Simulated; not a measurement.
# BrGeCo2, r2SCAN: a self-consistent calculation at fixed positions

Program: an electronic-structure code (development build), plane waves with its own PAW datasets. The cell is a known structure type with other elements put in, then strained and with its atoms displaced. It was generated, and needn't be a real material.

## Input

Lengths are in Å, energies in eV and positions fractional. Keys for the starting density, mixing and convergence are left out.

```yaml
crystal:
  lattice:
    - [0.003517, 3.279421, 3.240902]
    - [3.232777, 0.013273, 3.231146]
    - [3.252064, 3.288953, -0.006014]
  atoms:
    - { symbol: Br, position: [0.413797, 0.579809, 0.521223] }
    - { symbol: Ge, position: [0.979701, 0.01577, 0.993594] }
    - { symbol: Co, position: [0.232416, 0.248567, 0.261923] }
    - { symbol: Co, position: [0.764651, 0.698944, 0.766933] }
kpoints:
  mp_grid: { grid: [5, 5, 5], shift: [0.5, 0.0, 0.0] }
magnetization:
  spin_polarized: false
scf:
  occupations: { method: fermi_dirac }
  lower_state_search: "off"
hamiltonian:
  pseudopotentials: { kind: paw }
  xc: r2scan
basis:
  ecutwfc: 500
```

## Result

- Free energy: -17354.6501 eV per cell, -4338.6625 eV per atom (its zero depends on the PAW datasets)
- Energy extrapolated to zero smearing: -17354.5277 eV per cell
- Valence electrons: 55
- k-points at the start of the run: 63
- Spin: not polarised

Electrons near each atom are the smooth valence density's integral over a sphere (radii in Å: Br 1.40, Ge 1.40, Co 1.39). The spheres may overlap, only waves up to 11 Å⁻¹ are summed, and the values aren't ionic charges.

| Atom | Electrons |
|---|---|
| Br 1 | 6.12 |
| Ge 2 | 12.69 |
| Co 3 | 16.19 |
| Co 4 | 16.23 |

Long-wave Fourier components of the smooth valence density, as its integral over the cell times exp(-iG·r), in electrons:

| h k l | d, Å | Re | Im |
|---|---|---|---|
| 0 0 1 | 3.769 | 7.39 | 0.90 |
| 1 1 1 | 3.759 | 8.00 | 1.18 |
| 1 0 0 | 3.754 | 10.2 | -0.57 |
| 0 1 0 | 3.739 | 3.07 | 0.04 |
| 1 0 1 | 3.277 | -13.1 | 5.16 |
| 0 1 1 | 3.241 | -13.2 | -4.44 |
| 1 1 0 | 3.239 | -12.5 | -4.13 |
| 1 1 2 | 2.312 | 31.0 | 0.40 |
| 2 1 1 | 2.305 | 30.6 | 4.16 |
| 0 1 -1 | 2.303 | 29.8 | 3.76 |
| 1 0 -1 | 2.296 | 30.4 | 3.69 |
| 1 -1 0 | 2.296 | 29.0 | -0.27 |
| 1 2 1 | 2.285 | 29.5 | 4.18 |
| 1 0 2 | 1.976 | 3.84 | 1.72 |

This state isn't known to be the ground state.
